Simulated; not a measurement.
# Mn2, PBE: a self-consistent calculation at fixed positions

Program: an electronic-structure code (development build), plane waves with its own PAW datasets. The cell is a known structure type with other elements put in, at an estimated volume. It was generated, and needn't be a real material.

## Input

Lengths are in Å, energies in eV and positions fractional. Keys for the starting density, mixing and convergence are left out.

```yaml
crystal:
  lattice:
    - [2.70145746, 0.10929181, -0.00047269]
    - [-1.33991686, 2.32253358, -0.0413626]
    - [-0.11601111, 0.08798749, 4.40316527]
  atoms:
    - { symbol: Mn, position: [0.364374203, 0.698897314, 0.251340905], spin: 3.21, spin_axis: [-0.05559, -0.43307, 0.89965] }
    - { symbol: Mn, position: [0.706146139, 0.357636137, 0.74984568], spin: 3.21, spin_axis: [-0.36726, 0.15804, -0.91659] }
kpoints:
  mp_grid: { grid: [7, 7, 4], shift: [0.5, 0.0, 0.0] }
magnetization:
  noncollinear: true
  spin_orbit: false
scf:
  occupations: { method: fermi_dirac }
hamiltonian:
  pseudopotentials: { kind: paw }
  xc: pbe
basis:
  ecutwfc: 420
```

## Result

The moments were held by a constraint that the input above leaves out: spin_locking {"lock_directions": true}.

- Free energy: -7796.9287 eV per cell, -3898.4643 eV per atom (its zero depends on the PAW datasets)
- Energy extrapolated to zero smearing: -7796.8625 eV per cell
- Valence electrons: 30
- k-points at the start of the run: 99
- Spin: spinor wavefunctions
- Total spin moment of the cell: about (-1.2, -0.8, -0.1) μB

Electrons near each atom are the smooth valence density's integral over a sphere (radii in Å: Mn 1.40). The spheres may overlap, only waves up to 11 Å⁻¹ are summed, and the values aren't ionic charges. The spin moments are the program's own, under a smooth weight round each atom that overlaps its neighbours', so an atom can show some of a neighbour's spin and they needn't add up to the total.

| Atom | Electrons | Spin moment (x, y, z), μB |
|---|---|---|
| Mn 1 | 14.44 | -0.15, -1.13, 2.33 |
| Mn 2 | 14.44 | -0.96, 0.40, -2.37 |

Long-wave Fourier components of the smooth valence density, as its integral over the cell times exp(-iG·r), in electrons:

| h k l | d, Å | Re | Im |
|---|---|---|---|
| 0 0 1 | 4.404 | -0.12 | 0.00 |
| 1 0 0 | 2.394 | -8.21 | 1.85 |
| 0 1 0 | 2.375 | -8.25 | 1.48 |
| 1 -1 0 | 2.303 | -9.26 | 0.41 |
| 0 0 2 | 2.202 | -16.4 | 0.12 |
| 1 0 -1 | 2.122 | 13.6 | -3.01 |
| 0 1 1 | 2.094 | 13.5 | -2.48 |
| 0 1 -1 | 2.087 | -13.4 | 2.36 |
| 1 0 1 | 2.085 | -13.3 | 3.04 |
| 1 -1 -1 | 2.061 | -12.8 | 0.52 |
| 1 -1 1 | 2.021 | 12.7 | -0.60 |
| 1 0 -2 | 1.638 | 5.45 | -1.19 |
| 0 1 2 | 1.618 | 5.41 | -1.01 |
| 0 1 -2 | 1.612 | 5.59 | -0.96 |
